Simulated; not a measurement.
# CNH5, PBE: a self-consistent calculation at fixed positions

Program: an electronic-structure code (development build), plane waves with its own PAW datasets. The system is an isolated atom, molecule or cluster in a periodic box.

## Input

Lengths are in Å, energies in eV and positions fractional. Keys for the starting density, mixing and convergence are left out.

```yaml
crystal:
  lattice:
    - [11.009062, 0.0, 0.0]
    - [0.0, 11.849095, 0.0]
    - [0.0, 0.0, 11.148067]
  atoms:
    - { symbol: C, position: [0.51013967, 0.453921421, 0.504508941] }
    - { symbol: "N", position: [0.543263101, 0.558508219, 0.439630922] }
    - { symbol: H, position: [0.506278509, 0.468325501, 0.590029131] }
    - { symbol: H, position: [0.566867592, 0.385715781, 0.485115898] }
    - { symbol: H, position: [0.41514734, 0.437762032, 0.471927703] }
    - { symbol: H, position: [0.467685413, 0.593997914, 0.409970869] }
    - { symbol: H, position: [0.58485266, 0.614284219, 0.509943143] }
kpoints:
  mp_grid: { grid: [1, 1, 1], shift: [0.0, 0.0, 0.0] }
magnetization:
  spin_polarized: false
scf:
  occupations: { method: fixed }
  lower_state_search: "off"
hamiltonian:
  pseudopotentials: { kind: paw }
  xc: pbe
basis:
  ecutwfc: 420
```

## Result

- Free energy: -714.6734 eV per cell, -102.0962 eV per atom (its zero depends on the PAW datasets)
- Valence electrons: 14
- k-points at the start of the run: 1
- Spin: not polarised

Electrons near each atom are the smooth valence density's integral over a sphere (radii in Å: C 1.06, N 1.02, H 0.66). The spheres may overlap, only waves up to 11 Å⁻¹ are summed, and the values aren't ionic charges.

| Atom | Electrons |
|---|---|
| C 1 | 4.83 |
| N 2 | 5.37 |
| H 3 | 1.06 |
| H 4 | 0.94 |
| H 5 | 0.85 |
| H 6 | 1.02 |
| H 7 | 0.80 |

Long-wave Fourier components of the smooth valence density, as its integral over the cell times exp(-iG·r), in electrons:

| h k l | d, Å | Re | Im |
|---|---|---|---|
| 0 1 0 | 11.849 | -12.4 | 0.60 |
| 0 0 1 | 11.148 | -12.8 | -2.00 |
| 1 0 0 | 11.009 | -13.0 | 1.88 |
| 0 1 1 | 8.119 | 12.3 | 1.32 |
| 0 1 -1 | 8.119 | 10.4 | -2.15 |
| 1 1 0 | 8.065 | 10.9 | -2.13 |
| 1 -1 0 | 8.065 | 12.1 | -1.06 |
| 1 0 1 | 7.833 | 12.3 | 0.10 |
| 1 0 -1 | 7.833 | 11.5 | -3.53 |
| 1 1 1 | 6.535 | -11.3 | 0.40 |
| 1 1 -1 | 6.535 | -8.80 | 3.22 |
| 1 -1 1 | 6.535 | -10.5 | -0.66 |
| 1 -1 -1 | 6.535 | -11.5 | 2.81 |
| 0 2 0 | 5.925 | 8.38 | -0.94 |

This state isn't known to be the ground state.
